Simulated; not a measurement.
# Ga3Nb, a composed functional: a self-consistent calculation at fixed positions

Program: an electronic-structure code (development build), plane waves with its own PAW datasets. The cell is strained, with displaced atoms. It was generated, and needn't be a real material.

## Input

Lengths are in Å, energies in eV and positions fractional. Keys for the starting density, mixing and convergence are left out.

```yaml
crystal:
  lattice:
    - [0.006072, 3.77797, 0.107369]
    - [3.75238, 0.006072, -0.088155]
    - [1.980384, 1.768816, -4.234361]
  atoms:
    - { symbol: Ga, position: [0.441366, 0.569562, 0.990083] }
    - { symbol: Ga, position: [0.734215, 0.328047, 0.560324] }
    - { symbol: Ga, position: [0.297036, 0.806771, 0.460188] }
    - { symbol: Nb, position: [0.983002, 0.981775, 0.008116] }
kpoints:
  mp_grid: { grid: [3, 4, 3], shift: [0, 0, 0] }
magnetization:
  spin_polarized: false
scf:
  occupations: { method: gaussian, width: 0.019 }
hamiltonian:
  pseudopotentials: { kind: paw }
  xc:
    exchange: pbe
    correlation: pbe
    exx: { coeff: 0.222, omega: 0.327 }
basis:
  ecutwfc: 420
```

## Result

The hybrid ran on the mesh above. Its free energy and density were then corrected to a 5×5×4 mesh, by adding the change that a PBE run showed between the two meshes.

- Free energy: -15904.2518 eV per cell, -3976.0630 eV per atom (its zero depends on the PAW datasets)
- Valence electrons: 52
- k-points at the start of the run: 19
- Spin: not polarised

Electrons near each atom are the smooth valence density's integral over a sphere (radii in Å: Ga 1.40, Nb 1.40). The spheres may overlap, only waves up to 11 Å⁻¹ are summed, and the values aren't ionic charges.

| Atom | Electrons |
|---|---|
| Ga 1 | 12.57 |
| Ga 2 | 12.43 |
| Ga 3 | 12.37 |
| Nb 4 | 11.66 |

Long-wave Fourier components of the smooth valence density, as its integral over the cell times exp(-iG·r), in electrons:

| h k l | d, Å | Re | Im |
|---|---|---|---|
| 0 0 1 | 4.235 | -0.37 | 1.49 |
| 1 0 0 | 3.523 | -5.00 | -2.32 |
| 0 1 1 | 3.490 | 5.31 | 0.72 |
| 1 0 1 | 3.375 | -3.29 | -3.22 |
| 0 1 0 | 3.370 | -2.28 | 5.55 |
| 1 1 1 | 2.667 | 0.43 | 10.2 |
| 1 -1 0 | 2.652 | -3.79 | 0.82 |
| 1 -1 -1 | 2.327 | 22.5 | 10.4 |
| 1 0 -1 | 2.326 | 4.90 | -1.88 |
| 0 1 2 | 2.309 | -11.1 | 7.67 |
| 1 1 0 | 2.264 | 25.1 | -7.06 |
| 1 1 2 | 2.250 | 22.6 | -7.11 |
| 0 1 -1 | 2.206 | -5.77 | 5.57 |
| 1 0 2 | 2.201 | 3.76 | -4.97 |

This state isn't known to be the ground state.
